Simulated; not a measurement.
# Au2ErSi2, a composed functional: a self-consistent calculation at fixed positions

Program: an electronic-structure code (development build), plane waves with its own PAW datasets. The cell is disordered. It was generated, and needn't be a real material.

## Input

Lengths are in Å, energies in eV and positions fractional. Keys for the starting density, mixing and convergence are left out.

```yaml
crystal:
  lattice:
    - [5.527499, -0.053753, 0.471059]
    - [0.464608, 3.770365, -0.247907]
    - [0.284458, -0.040762, 4.936982]
  atoms:
    - { symbol: Au, position: [0.883124, 0.290477, 0.153491] }
    - { symbol: Au, position: [0.159111, 0.126866, 0.551238] }
    - { symbol: Er, position: [0.696122, 0.786127, 0.744435] }
    - { symbol: Si, position: [0.191259, 0.65125, 0.892654] }
    - { symbol: Si, position: [0.445476, 0.604364, 0.286864] }
kpoints:
  mp_grid: { grid: [4, 5, 4], shift: [0.0, 0.5, 0.5] }
magnetization:
  spin_polarized: false
scf:
  occupations: { method: methfessel_paxton, width: 0.0101 }
  lower_state_search: "off"
hamiltonian:
  pseudopotentials: { kind: paw }
  xc:
    exchange: { pbe: { weight: 1.0, kappa: 1.097, mu: 0.2652 } }
    correlation: { pbe: { weight: 1.0, beta: 0.0888 } }
basis:
  ecutwfc: 420
```

## Result

- Free energy: -39866.5691 eV per cell, -7973.3138 eV per atom (its zero depends on the PAW datasets)
- Energy extrapolated to zero smearing: -39866.5689 eV per cell
- Valence electrons: 68
- k-points at the start of the run: 40
- Spin: not polarised

Electrons near each atom are the smooth valence density's integral over a sphere (radii in Å: Au 1.40, Er 1.40, Si 1.40). The spheres may overlap, only waves up to 11 Å⁻¹ are summed, and the values aren't ionic charges.

| Atom | Electrons |
|---|---|
| Au 1 | 17.91 |
| Au 2 | 17.96 |
| Er 3 | 20.04 |
| Si 4 | 3.34 |
| Si 5 | 3.22 |

Long-wave Fourier components of the smooth valence density, as its integral over the cell times exp(-iG·r), in electrons:

| h k l | d, Å | Re | Im |
|---|---|---|---|
| 1 0 0 | 5.454 | 13.0 | 11.6 |
| 0 0 1 | 4.878 | -5.18 | 9.47 |
| 1 0 1 | 3.942 | -3.91 | 5.31 |
| 0 1 0 | 3.772 | 7.46 | -4.61 |
| 1 0 -1 | 3.391 | 3.54 | 23.0 |
| 1 1 0 | 3.288 | -10.3 | -24.6 |
| 0 1 -1 | 3.111 | 11.1 | -7.34 |
| 1 -1 0 | 2.945 | 13.4 | 12.8 |
| 0 1 1 | 2.872 | -29.6 | 9.73 |
| 1 1 1 | 2.751 | 2.18 | -13.8 |
| 2 0 0 | 2.727 | -13.9 | -7.53 |
| 1 1 -1 | 2.703 | 9.15 | 23.6 |
| 1 -1 1 | 2.701 | -17.2 | 26.3 |
| 2 0 1 | 2.549 | 23.9 | 1.32 |

This state isn't known to be the ground state.
